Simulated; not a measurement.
# In3Ce3Pt3, PBE +U: a self-consistent calculation at fixed positions

Program: an electronic-structure code (development build), plane waves with its own PAW datasets. The cell is a known structure type with other elements put in, then strained and with its atoms displaced. It was generated, and needn't be a real material.

## Input

Lengths are in Å, energies in eV and positions fractional. Keys for the starting density, mixing and convergence are left out.

```yaml
crystal:
  lattice:
    - [3.785371, 6.723934, 0.077138]
    - [-3.832894, 6.751371, -0.006433]
    - [0.043599, 0.021297, 4.156988]
  atoms:
    - { symbol: In, position: [0.250985, 0.754471, 0.530024] }
    - { symbol: In, position: [0.759837, 0.999936, 0.48991] }
    - { symbol: In, position: [0.991202, 0.221458, 0.516551] }
    - { symbol: Ce, position: [0.591148, 0.387403, 0.972956] }
    - { symbol: Ce, position: [0.403042, 0.02689, 0.970163] }
    - { symbol: Ce, position: [0.998405, 0.598315, 0.99961] }
    - { symbol: Pt, position: [0.337341, 0.315448, 0.522604] }
    - { symbol: Pt, position: [0.660276, 0.663945, 0.509758] }
    - { symbol: Pt, position: [0.013402, 0.968585, 0.963818] }
kpoints:
  mp_grid: { grid: [3, 3, 4], shift: [0.5, 0.5, 0.0] }
magnetization:
  spin_polarized: true
scf:
  occupations: { method: fermi_dirac }
hamiltonian:
  pseudopotentials: { kind: paw }
  xc: pbe
  hubbard:
    projectors: all-electron-ortho-atomic
    sites: [{ species: Ce, l: f, u_eff: 2.13 }]
basis:
  ecutwfc: 420
```

## Result

- Free energy: -74095.2128 eV per cell, -8232.8014 eV per atom (its zero depends on the PAW datasets)
- Energy extrapolated to zero smearing: -74095.1135 eV per cell
- Valence electrons: 129
- k-points at the start of the run: 19
- Spin: collinear
- Total spin moment of the cell: about 3.3 μB

Electrons near each atom are the smooth valence density's integral over a sphere (radii in Å: In 1.40, Ce 1.40, Pt 1.40). The spheres may overlap, only waves up to 11 Å⁻¹ are summed, and the values aren't ionic charges. The spin moments are the program's own, from other spheres that don't overlap.

| Atom | Electrons | Spin moment, μB |
|---|---|---|
| In 1 | 11.66 | 0.00 |
| In 2 | 11.62 | 0.00 |
| In 3 | 11.57 | 0.00 |
| Ce 4 | 9.34 | 0.99 |
| Ce 5 | 9.38 | 0.97 |
| Ce 6 | 9.33 | 0.99 |
| Pt 7 | 17.04 | -0.02 |
| Pt 8 | 16.91 | -0.01 |
| Pt 9 | 17.18 | 0.00 |

Long-wave Fourier components of the smooth valence density, as its integral over the cell times exp(-iG·r), in electrons:

| h k l | d, Å | Re | Im |
|---|---|---|---|
| 1 1 0 | 6.737 | 7.22 | 3.21 |
| 0 1 0 | 6.652 | 9.18 | 0.11 |
| 1 0 0 | 6.610 | 4.70 | -1.05 |
| 0 0 1 | 4.156 | -21.6 | 10.7 |
| 1 2 0 | 3.881 | 23.0 | 9.51 |
| 2 1 0 | 3.857 | 24.6 | -2.21 |
| 1 -1 0 | 3.808 | 23.3 | -1.71 |
| 1 0 1 | 3.557 | 15.9 | -1.15 |
| 1 1 1 | 3.554 | 10.3 | 7.33 |
| 0 1 -1 | 3.546 | 8.97 | 0.07 |
| 1 1 -1 | 3.521 | 8.83 | 0.90 |
| 0 1 1 | 3.503 | 9.92 | 3.31 |
| 1 0 -1 | 3.481 | 9.14 | -2.34 |
| 2 2 0 | 3.369 | 3.71 | -1.68 |

This state isn't known to be the ground state. An open f shell has many self-consistent states, and a run often ends in a higher one.
